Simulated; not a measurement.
# Cl6Ru2, r2SCAN: a self-consistent calculation at fixed positions

Program: an electronic-structure code (development build), plane waves with its own PAW datasets. The cell matches entry 1539543 of the Crystallography Open Database, at 0.963 times its volume per atom.

## Input

Lengths are in Å, energies in eV and positions fractional. Keys for the starting density, mixing and convergence are left out.

```yaml
crystal:
  lattice:
    - [6.04922099, 0.0, 0.0]
    - [-3.02461049, 5.2387834, 0.0]
    - [0.0, 0.0, 5.58306061]
  atoms:
    - { symbol: Cl, position: [0.31, 0.0, 0.25] }
    - { symbol: Cl, position: [0.31, 0.31, 0.75] }
    - { symbol: Cl, position: [0.0, 0.31, 0.25] }
    - { symbol: Cl, position: [0.69, 0.0, 0.75] }
    - { symbol: Cl, position: [0.69, 0.69, 0.25] }
    - { symbol: Cl, position: [0.0, 0.69, 0.75] }
    - { symbol: Ru, position: [0.0, 0.0, 0.0] }
    - { symbol: Ru, position: [0.0, 0.0, 0.5] }
kpoints:
  mp_grid: { grid: [4, 4, 3], shift: [0.0, 0.0, 0.5] }
magnetization:
  spin_polarized: false
scf:
  occupations: { method: fermi_dirac }
  lower_state_search: "off"
hamiltonian:
  pseudopotentials: { kind: paw }
  xc: r2scan
basis:
  ecutwfc: 500
```

## Result

- Free energy: -18288.7247 eV per cell, -2286.0906 eV per atom (its zero depends on the PAW datasets)
- Energy extrapolated to zero smearing: -18288.6550 eV per cell
- Valence electrons: 74
- k-points at the start of the run: 8
- Spin: not polarised

Electrons near each atom are the smooth valence density's integral over a sphere (radii in Å: Cl 1.28, Ru 1.40). The spheres may overlap, only waves up to 11 Å⁻¹ are summed, and the values aren't ionic charges.

| Atom | Electrons |
|---|---|
| Cl 1 | 6.29 |
| Cl 2 | 6.29 |
| Cl 3 | 6.29 |
| Cl 4 | 6.29 |
| Cl 5 | 6.29 |
| Cl 6 | 6.29 |
| Ru 7 | 15.36 |
| Ru 8 | 15.36 |

Long-wave Fourier components of the smooth valence density, as the integral over the cell of the density times exp(-iG·r), in electrons:

| h k l | d, Å | Re | Im |
|---|---|---|---|
| 1 0 0 | 5.239 | 29.3 | 0.00 |
| 1 -1 0 | 5.239 | 29.3 | 0.00 |
| 0 1 0 | 5.239 | 29.3 | 0.00 |
| 2 -1 0 | 3.025 | 9.10 | 0.00 |
| 1 1 0 | 3.025 | 9.10 | 0.00 |
| 1 -2 0 | 3.025 | 9.10 | 0.00 |
| 0 0 2 | 2.792 | -0.91 | 0.00 |
| 2 -1 1 | 2.659 | 14.4 | 0.00 |
| 2 -1 -1 | 2.659 | -14.4 | 0.00 |
| 1 1 1 | 2.659 | -14.4 | 0.00 |
| 1 1 -1 | 2.659 | 14.4 | 0.00 |
| 1 -2 1 | 2.659 | -14.4 | 0.00 |
| 1 -2 -1 | 2.659 | 14.4 | 0.00 |
| 2 0 0 | 2.619 | 13.8 | 0.00 |

This state isn't known to be the ground state.
